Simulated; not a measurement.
# Cr2Cl2O2, a composed functional: a self-consistent calculation at fixed positions

Program: an electronic-structure code (development build), plane waves with its own PAW datasets. The cell is a known structure type with other elements put in, at an estimated volume. It was generated, and needn't be a real material.

## Input

Lengths are in Å, energies in eV and positions fractional. Keys for the starting density, mixing and convergence are left out.

```yaml
crystal:
  lattice:
    - [3.71064857, 0.0, 0.0]
    - [0.0, 3.30923285, 0.0]
    - [0.0, 0.0, 7.86187549]
  atoms:
    - { symbol: Cr, position: [0.0, 0.5, 0.122], spin: 3.0 }
    - { symbol: Cr, position: [0.5, 0.0, 0.878], spin: 3.0 }
    - { symbol: Cl, position: [0.0, 0.0, 0.32] }
    - { symbol: Cl, position: [0.5, 0.5, 0.68] }
    - { symbol: O, position: [0.0, 0.0, 0.935] }
    - { symbol: O, position: [0.5, 0.5, 0.065] }
kpoints:
  mp_grid: { grid: [3, 3, 1], shift: [0, 0, 0] }
magnetization:
  spin_polarized: true
scf:
  occupations: { method: fermi_dirac }
hamiltonian:
  pseudopotentials: { kind: paw }
  xc: { preset: r2scan0, exx: 0.114 }
basis:
  ecutwfc: 500
```

## Result

The hybrid ran on the mesh above. Its free energy and density were then corrected to a 5×5×3 mesh, by adding the change that an r2SCAN run showed between the two meshes.

- Free energy: -10074.1955 eV per cell, -1679.0326 eV per atom (its zero depends on the PAW datasets)
- Valence electrons: 54
- k-points at the start of the run: 4
- Spin: collinear
- Total spin moment of the cell: about 6.0 μB

Electrons near each atom are the smooth valence density's integral over a sphere (radii in Å: Cr 1.40, Cl 1.28, O 0.95). The spheres may overlap, only waves up to 11 Å⁻¹ are summed, and the values aren't ionic charges. The spin moments are the program's own, from other spheres that don't overlap.

| Atom | Electrons | Spin moment, μB |
|---|---|---|
| Cr 1 | 13.77 | 2.40 |
| Cr 2 | 13.77 | 2.40 |
| Cl 3 | 6.33 | 0.00 |
| Cl 4 | 6.33 | 0.00 |
| O 5 | 5.79 | 0.02 |
| O 6 | 5.79 | 0.02 |

Long-wave Fourier components of the smooth valence density, as its integral over the cell times exp(-iG·r), in electrons:

| h k l | d, Å | Re | Im |
|---|---|---|---|
| 0 0 1 | 7.862 | 23.8 | 0.00 |
| 0 0 2 | 3.931 | 1.76 | 0.00 |
| 1 0 1 | 3.356 | 0.00 | -17.1 |
| 1 0 -1 | 3.356 | 0.00 | 17.1 |
| 0 1 1 | 3.050 | 0.00 | 10.0 |
| 0 1 -1 | 3.050 | 0.00 | -10.0 |
| 1 0 2 | 2.698 | 0.00 | -6.66 |
| 1 0 -2 | 2.698 | 0.00 | 6.66 |
| 0 0 3 | 2.621 | -3.11 | 0.00 |
| 0 1 2 | 2.532 | 0.00 | 26.3 |
| 0 1 -2 | 2.532 | 0.00 | -26.3 |
| 1 1 0 | 2.470 | -3.34 | 0.00 |
| 1 -1 0 | 2.470 | -3.34 | 0.00 |
| 1 1 1 | 2.356 | -6.20 | 0.00 |

This state isn't known to be the ground state. A hybrid can settle in a wrong state on a partly filled d or f shell, so these values are doubtful.
